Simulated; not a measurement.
# Eu2In4Al4, r2SCAN: a self-consistent calculation at fixed positions

Program: an electronic-structure code (development build), plane waves with its own PAW datasets. The cell is disordered. It was generated, and needn't be a real material.

## Input

Lengths are in Å, energies in eV and positions fractional. Keys for the starting density, mixing and convergence are left out.

```yaml
crystal:
  lattice:
    - [6.519667, 0.351704, -0.319292]
    - [0.655025, 6.480429, -0.223287]
    - [-0.214875, -0.91989, 6.935864]
  atoms:
    - { symbol: Eu, position: [0.585549, 0.149346, 0.128012] }
    - { symbol: Eu, position: [0.336961, 0.700585, 0.728936] }
    - { symbol: In, position: [0.983006, 0.393701, 0.401013] }
    - { symbol: In, position: [0.969613, 0.9387, 0.434554] }
    - { symbol: In, position: [0.279166, 0.632081, 0.191148] }
    - { symbol: In, position: [0.1892, 0.23008, 0.771949] }
    - { symbol: Al, position: [0.749916, 0.365456, 0.792814] }
    - { symbol: Al, position: [0.789038, 0.658063, 0.122932] }
    - { symbol: Al, position: [0.557097, 0.050752, 0.57021] }
    - { symbol: Al, position: [0.838034, 0.80038, 0.781888] }
kpoints:
  mp_grid: { grid: [3, 3, 3], shift: [0.5, 0.0, 0.5] }
magnetization:
  spin_polarized: false
scf:
  occupations: { method: fermi_dirac, width: 0.0833 }
  lower_state_search: standard
hamiltonian:
  pseudopotentials: { kind: paw }
  xc: r2scan
basis:
  ecutwfc: 500
```

## Result

- Free energy: -42154.2026 eV per cell, -4215.4203 eV per atom (its zero depends on the PAW datasets)
- Energy extrapolated to zero smearing: -42154.0579 eV per cell
- Valence electrons: 98
- k-points at the start of the run: 14
- Spin: not polarised

Electrons near each atom are the smooth valence density's integral over a sphere (radii in Å: Eu 1.40, In 1.40, Al 1.40). The spheres may overlap, only waves up to 11 Å⁻¹ are summed, and the values aren't ionic charges.

| Atom | Electrons |
|---|---|
| Eu 1 | 14.65 |
| Eu 2 | 14.67 |
| In 3 | 11.38 |
| In 4 | 11.48 |
| In 5 | 11.36 |
| In 6 | 11.44 |
| Al 7 | 1.89 |
| Al 8 | 1.87 |
| Al 9 | 1.89 |
| Al 10 | 1.87 |

Long-wave Fourier components of the smooth valence density, as its integral over the cell times exp(-iG·r), in electrons:

| h k l | d, Å | Re | Im |
|---|---|---|---|
| 0 0 1 | 6.888 | -5.23 | -2.86 |
| 1 0 0 | 6.445 | 4.15 | -16.5 |
| 0 1 0 | 6.358 | -0.35 | -1.93 |
| 0 1 -1 | 5.086 | 3.30 | -4.49 |
| 1 1 0 | 4.891 | 9.95 | 9.54 |
| 1 0 -1 | 4.858 | -38.1 | 3.03 |
| 1 0 1 | 4.568 | -7.21 | -3.41 |
| 1 1 -1 | 4.346 | -20.9 | 11.8 |
| 0 1 1 | 4.345 | -4.58 | -4.71 |
| 1 -1 0 | 4.233 | -14.5 | 15.8 |
| 1 -1 1 | 3.714 | -12.2 | 9.60 |
| 1 1 1 | 3.706 | 14.9 | 6.97 |
| 1 -1 -1 | 3.508 | -2.73 | -17.4 |
| 0 0 2 | 3.444 | -17.5 | -3.32 |

This state isn't known to be the ground state.
